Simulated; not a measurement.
# U2P2, r2SCAN: a self-consistent calculation at fixed positions

Program: an electronic-structure code (development build), plane waves with its own PAW datasets. The cell is a known structure type with other elements put in, at an estimated volume. It was generated, and needn't be a real material.

## Input

Lengths are in Å, energies in eV and positions fractional. Keys for the starting density, mixing and convergence are left out.

```yaml
crystal:
  lattice:
    - [5.77980026, 2.88990013, 2.88990013]
    - [2.88990013, 5.77980026, 2.88990013]
    - [2.88990013, 2.88990013, 5.77980026]
  atoms:
    - { symbol: U, position: [0.0, 0.0, 0.0], spin: 3.0 }
    - { symbol: U, position: [0.5, 0.5, 0.5], spin: 3.0 }
    - { symbol: P, position: [0.25, 0.25, 0.25] }
    - { symbol: P, position: [0.75, 0.75, 0.75] }
kpoints:
  mp_grid: { grid: [5, 5, 5], shift: [0.0, 0.0, 0.0] }
magnetization:
  spin_polarized: true
scf:
  occupations: { method: fermi_dirac, width: 0.0537 }
hamiltonian:
  pseudopotentials: { kind: paw }
  xc: r2scan
basis:
  ecutwfc: 500
```

## Result

- Free energy: -29721.7967 eV per cell, -7430.4492 eV per atom (its zero depends on the PAW datasets)
- Energy extrapolated to zero smearing: -29721.7817 eV per cell
- Valence electrons: 38
- k-points at the start of the run: 63 (the crystal's symmetry wasn't imposed)
- Spin: collinear
- Total spin moment of the cell: about 5.5 μB

Electrons near each atom are the smooth valence density's integral over a sphere (radii in Å: U 1.40, P 1.39). The spheres may overlap, only waves up to 11 Å⁻¹ are summed, and the values aren't ionic charges. The spin moments are the program's own, from other spheres that don't overlap.

| Atom | Electrons | Spin moment, μB |
|---|---|---|
| U 1 | 10.85 | 2.35 |
| U 2 | 10.85 | 2.35 |
| P 3 | 4.73 | -0.08 |
| P 4 | 4.73 | -0.08 |

Long-wave Fourier components of the smooth valence density, as the integral over the cell of the density times exp(-iG·r), in electrons:

| h k l | d, Å | Re | Im |
|---|---|---|---|
| 2 2 2 | 3.337 | 8.31 | 0.00 |
| 0 1 1 | 3.337 | 8.30 | 0.00 |
| 1 0 1 | 3.337 | 8.30 | 0.00 |
| 1 1 0 | 3.337 | 8.30 | 0.00 |
| 1 1 2 | 2.890 | 13.7 | 0.00 |
| 1 2 1 | 2.890 | 13.7 | 0.00 |
| 2 1 1 | 2.890 | 13.7 | 0.00 |
| 2 3 3 | 2.043 | 5.20 | 0.00 |
| 0 1 -1 | 2.043 | 5.20 | 0.00 |
| 1 0 -1 | 2.043 | 5.20 | 0.00 |
| 1 -1 0 | 2.043 | 5.20 | 0.00 |
| 3 2 3 | 2.043 | 5.20 | 0.00 |
| 3 3 2 | 2.043 | 5.20 | 0.00 |
| 1 3 2 | 1.743 | 2.50 | 0.00 |

This state isn't known to be the ground state. An open f shell has many self-consistent states, and a run often ends in a higher one.
